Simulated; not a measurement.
# B5W2, PBEsol: a self-consistent calculation at fixed positions

Program: an electronic-structure code (development build), plane waves with its own PAW datasets. The cell is strained, with displaced atoms. It was generated, and needn't be a real material.

## Input

Lengths are in Å, energies in eV and positions fractional. Keys for the starting density, mixing and convergence are left out.

```yaml
crystal:
  lattice:
    - [1.47473, 2.53666, 0.00972]
    - [-1.479782, 2.539577, 0.001802]
    - [0.020029, -1.676665, 6.793621]
  atoms:
    - { symbol: B, position: [0.224176, 0.145931, 0.56793] }
    - { symbol: B, position: [0.81475, 0.848105, 0.450902] }
    - { symbol: B, position: [0.320412, 0.36148, 0.977572] }
    - { symbol: B, position: [0.677019, 0.639291, 0.003794] }
    - { symbol: B, position: [0.474419, 0.532724, 0.503646] }
    - { symbol: W, position: [0.094444, 0.048574, 0.221997] }
    - { symbol: W, position: [0.951105, 0.920668, 0.770465] }
kpoints:
  mp_grid: { grid: [7, 7, 3], shift: [0.0, 0.0, 0.5] }
magnetization:
  spin_polarized: false
scf:
  occupations: { method: fermi_dirac }
  lower_state_search: "off"
hamiltonian:
  pseudopotentials: { kind: paw }
  xc: pbesol
basis:
  ecutwfc: 420
```

## Result

- Free energy: -21273.4022 eV per cell, -3039.0575 eV per atom (its zero depends on the PAW datasets)
- Energy extrapolated to zero smearing: -21273.3753 eV per cell
- Valence electrons: 43
- k-points at the start of the run: 74
- Spin: not polarised

Electrons near each atom are the smooth valence density's integral over a sphere (radii in Å: B 1.15, W 1.40). The spheres may overlap, only waves up to 11 Å⁻¹ are summed, and the values aren't ionic charges.

| Atom | Electrons |
|---|---|
| B 1 | 4.17 |
| B 2 | 4.08 |
| B 3 | 4.01 |
| B 4 | 3.97 |
| B 5 | 4.05 |
| W 6 | 13.23 |
| W 7 | 13.59 |

Long-wave Fourier components of the smooth valence density, as its integral over the cell times exp(-iG·r), in electrons:

| h k l | d, Å | Re | Im |
|---|---|---|---|
| 0 0 1 | 6.797 | 1.48 | 0.73 |
| 0 0 2 | 3.399 | -8.70 | -0.76 |
| 0 1 0 | 2.535 | 9.76 | 1.37 |
| 1 0 0 | 2.534 | 9.20 | -1.83 |
| 1 1 -1 | 2.517 | 8.74 | -0.68 |
| 0 1 -1 | 2.480 | 3.71 | 0.17 |
| 1 0 -1 | 2.471 | 5.06 | -0.79 |
| 1 1 0 | 2.466 | 6.47 | -0.24 |
| 1 0 1 | 2.288 | -2.54 | 0.45 |
| 0 1 1 | 2.283 | -3.18 | -0.53 |
| 1 1 -2 | 2.268 | -3.37 | 0.41 |
| 0 0 3 | 2.266 | -4.31 | 0.17 |
| 0 1 -2 | 2.168 | -7.45 | 0.18 |
| 1 1 1 | 2.159 | -6.05 | -0.07 |

This state isn't known to be the ground state.
